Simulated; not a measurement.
# Ta4O10, a composed functional: a self-consistent calculation at fixed positions

Program: an electronic-structure code (development build), plane waves with its own PAW datasets. The cell matches entry 2102123 of the Crystallography Open Database, at 1.000 times its volume per atom.

## Input

Lengths are in Å, energies in eV and positions fractional. Keys for the starting density, mixing and convergence are left out.

```yaml
crystal:
  lattice:
    - [6.39265, 2.42685, 0.0]
    - [6.39265, -2.42685, 0.0]
    - [1.36195, 0.0, -5.35719]
  atoms:
    - { symbol: Ta, position: [0.3865, 0.8925, 0.7377] }
    - { symbol: Ta, position: [0.1075, 0.6135, 0.7623] }
    - { symbol: Ta, position: [0.6135, 0.1075, 0.2623] }
    - { symbol: Ta, position: [0.8925, 0.3865, 0.2377] }
    - { symbol: O, position: [0.102, 0.898, 0.75] }
    - { symbol: O, position: [0.898, 0.102, 0.25] }
    - { symbol: O, position: [0.44, 0.338, 0.01] }
    - { symbol: O, position: [0.662, 0.56, 0.49] }
    - { symbol: O, position: [0.56, 0.662, 0.99] }
    - { symbol: O, position: [0.338, 0.44, 0.51] }
    - { symbol: O, position: [0.73, 0.868, 0.645] }
    - { symbol: O, position: [0.132, 0.27, 0.855] }
    - { symbol: O, position: [0.27, 0.132, 0.355] }
    - { symbol: O, position: [0.868, 0.73, 0.145] }
kpoints:
  mp_grid: { grid: [4, 4, 4], shift: [0.5, 0.5, 0.5] }
magnetization:
  spin_polarized: false
scf:
  occupations: { method: fermi_dirac }
  lower_state_search: "off"
hamiltonian:
  pseudopotentials: { kind: paw }
  xc: { exchange: rpbe, correlation: lyp }
basis:
  ecutwfc: 420
```

## Result

- Free energy: -45442.9432 eV per cell, -3245.9245 eV per atom (its zero depends on the PAW datasets)
- Energy extrapolated to zero smearing: -45442.9432 eV per cell
- Valence electrons: 112
- k-points at the start of the run: 20
- Spin: not polarised

Electrons near each atom are the smooth valence density's integral over a sphere (radii in Å: Ta 1.40, O 0.95). The spheres may overlap, only waves up to 11 Å⁻¹ are summed, and the values aren't ionic charges.

| Atom | Electrons |
|---|---|
| Ta 1 | 12.45 |
| Ta 2 | 12.45 |
| Ta 3 | 12.45 |
| Ta 4 | 12.45 |
| O 5 | 5.86 |
| O 6 | 5.86 |
| O 7 | 5.99 |
| O 8 | 5.99 |
| O 9 | 5.99 |
| O 10 | 5.99 |
| O 11 | 5.84 |
| O 12 | 5.84 |
| O 13 | 5.84 |
| O 14 | 5.84 |

Long-wave Fourier components of the smooth valence density, as its integral over the cell times exp(-iG·r), in electrons:

| h k l | d, Å | Re | Im |
|---|---|---|---|
| 1 1 0 | 6.196 | -10.8 | 0.00 |
| 0 1 0 | 4.519 | -0.61 | 0.00 |
| 1 0 0 | 4.519 | -0.61 | 0.00 |
| 0 1 1 | 3.618 | -26.4 | 0.00 |
| 1 0 1 | 3.618 | 26.4 | 0.00 |
| 0 1 -1 | 3.311 | 19.8 | 0.00 |
| 1 0 -1 | 3.311 | -19.8 | 0.00 |
| 1 2 0 | 3.146 | 2.28 | 0.00 |
| 2 1 0 | 3.146 | 2.28 | 0.00 |
| 2 2 0 | 3.098 | -26.8 | 0.00 |
| 1 2 1 | 2.966 | 18.8 | 0.00 |
| 2 1 1 | 2.966 | -18.8 | 0.00 |
| 1 1 2 | 2.714 | 10.3 | 0.00 |
| 0 0 2 | 2.679 | -18.3 | 0.00 |

This state isn't known to be the ground state.
